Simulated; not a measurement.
# TlLa3, r2SCAN: a self-consistent calculation at fixed positions

Program: an electronic-structure code (development build), plane waves with its own PAW datasets. The cell is strained, with displaced atoms. It was generated, and needn't be a real material.

## Input

Lengths are in Å, energies in eV and positions fractional. Keys for the starting density, mixing and convergence are left out.

```yaml
crystal:
  lattice:
    - [4.946723, -0.006439, -0.022669]
    - [-0.006439, 4.94058, 0.017121]
    - [-0.022669, 0.017121, 4.960094]
  atoms:
    - { symbol: Tl, position: [0.988064, 0.987141, 0.017845] }
    - { symbol: La, position: [0.991513, 0.482825, 0.518306] }
    - { symbol: La, position: [0.488766, 0.003376, 0.494145] }
    - { symbol: La, position: [0.518875, 0.509716, 0.002377] }
kpoints:
  mp_grid: { grid: [4, 4, 4], shift: [0.0, 0.0, 0.0] }
magnetization:
  spin_polarized: false
scf:
  occupations: { method: fermi_dirac, width: 0.1038 }
  lower_state_search: "off"
hamiltonian:
  pseudopotentials: { kind: paw }
  xc: r2scan
basis:
  ecutwfc: 500
```

## Result

- Free energy: -30253.8018 eV per cell, -7563.4505 eV per atom (its zero depends on the PAW datasets)
- Energy extrapolated to zero smearing: -30253.7054 eV per cell
- Valence electrons: 46
- k-points at the start of the run: 36
- Spin: not polarised

Electrons near each atom are the smooth valence density's integral over a sphere (radii in Å: Tl 1.40, La 1.40). The spheres may overlap, only waves up to 11 Å⁻¹ are summed, and the values aren't ionic charges.

| Atom | Electrons |
|---|---|
| Tl 1 | 11.45 |
| La 2 | 8.34 |
| La 3 | 8.33 |
| La 4 | 8.34 |

Long-wave Fourier components of the smooth valence density, as its integral over the cell times exp(-iG·r), in electrons:

| h k l | d, Å | Re | Im |
|---|---|---|---|
| 0 0 1 | 4.960 | 2.88 | -0.69 |
| 1 0 0 | 4.947 | 2.92 | 1.52 |
| 0 1 0 | 4.941 | 2.92 | 0.33 |
| 1 0 -1 | 3.518 | 3.08 | 1.36 |
| 0 1 1 | 3.512 | 3.13 | 0.01 |
| 1 -1 0 | 3.500 | 3.15 | -0.53 |
| 1 1 0 | 3.491 | 3.01 | -0.68 |
| 0 1 -1 | 3.488 | 2.87 | 3.16 |
| 1 0 1 | 3.486 | 3.14 | 1.19 |
| 1 -1 -1 | 2.875 | 17.4 | 0.96 |
| 1 1 -1 | 2.857 | 16.9 | 2.16 |
| 1 1 1 | 2.853 | 17.2 | 0.07 |
| 1 -1 1 | 2.845 | 17.0 | -1.16 |
| 0 0 2 | 2.480 | 13.2 | -1.70 |

This state isn't known to be the ground state.
